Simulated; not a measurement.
# Al2Cl4, a composed functional: a self-consistent calculation at fixed positions

Program: an electronic-structure code (development build), plane waves with its own PAW datasets. The cell is a known structure type with other elements put in, then strained and with its atoms displaced. It was generated, and needn't be a real material.

## Input

Lengths are in Å, energies in eV and positions fractional. Keys for the starting density, mixing and convergence are left out.

```yaml
crystal:
  lattice:
    - [2.121299, 3.119237, -0.044128]
    - [2.119426, -3.117962, 0.052924]
    - [-0.023711, 0.178009, -11.56204]
  atoms:
    - { symbol: Al, position: [0.183963, 0.8303, 0.4938] }
    - { symbol: Al, position: [0.794856, 0.149719, 0.005971] }
    - { symbol: Cl, position: [0.846155, 0.039173, 0.633026] }
    - { symbol: Cl, position: [0.115018, 0.853814, 0.135493] }
    - { symbol: Cl, position: [0.57004, 0.44168, 0.893174] }
    - { symbol: Cl, position: [0.410795, 0.510652, 0.362238] }
kpoints:
  mp_grid: { grid: [5, 5, 2], shift: [0.5, 0.0, 0.0] }
magnetization:
  spin_polarized: false
scf:
  occupations: { method: fermi_dirac }
  lower_state_search: "off"
hamiltonian:
  pseudopotentials: { kind: paw }
  xc: { exchange: { rpw86: 0.23, slater: 0.77 }, correlation: vwn5 }
basis:
  ecutwfc: 420
```

## Result

- Free energy: -5292.9533 eV per cell, -882.1589 eV per atom (its zero depends on the PAW datasets)
- Energy extrapolated to zero smearing: -5292.8565 eV per cell
- Valence electrons: 34
- k-points at the start of the run: 26
- Spin: not polarised

Electrons near each atom are the smooth valence density's integral over a sphere (radii in Å: Al 1.40, Cl 1.28). The spheres may overlap, only waves up to 11 Å⁻¹ are summed, and the values aren't ionic charges.

| Atom | Electrons |
|---|---|
| Al 1 | 1.89 |
| Al 2 | 2.02 |
| Cl 3 | 6.17 |
| Cl 4 | 6.15 |
| Cl 5 | 6.26 |
| Cl 6 | 6.19 |

Long-wave Fourier components of the smooth valence density, as its integral over the cell times exp(-iG·r), in electrons:

| h k l | d, Å | Re | Im |
|---|---|---|---|
| 0 0 1 | 11.558 | 0.81 | -1.21 |
| 0 0 2 | 5.779 | 2.51 | -0.20 |
| 0 0 3 | 3.853 | 1.91 | 1.71 |
| 1 0 0 | 3.508 | -1.25 | 0.28 |
| 0 1 0 | 3.505 | -0.68 | 1.16 |
| 0 1 -1 | 3.374 | -5.54 | -1.43 |
| 1 0 1 | 3.370 | -7.45 | -0.26 |
| 1 0 -1 | 3.344 | 6.89 | 0.23 |
| 0 1 1 | 3.335 | 2.96 | 2.10 |
| 1 -1 0 | 3.118 | 5.99 | -0.73 |
| 1 -1 1 | 3.034 | -2.83 | -6.84 |
| 0 1 -2 | 3.025 | -3.23 | 11.7 |
| 1 0 2 | 3.017 | 0.50 | -9.98 |
| 1 -1 -1 | 2.987 | 0.87 | -7.64 |

This state isn't known to be the ground state.
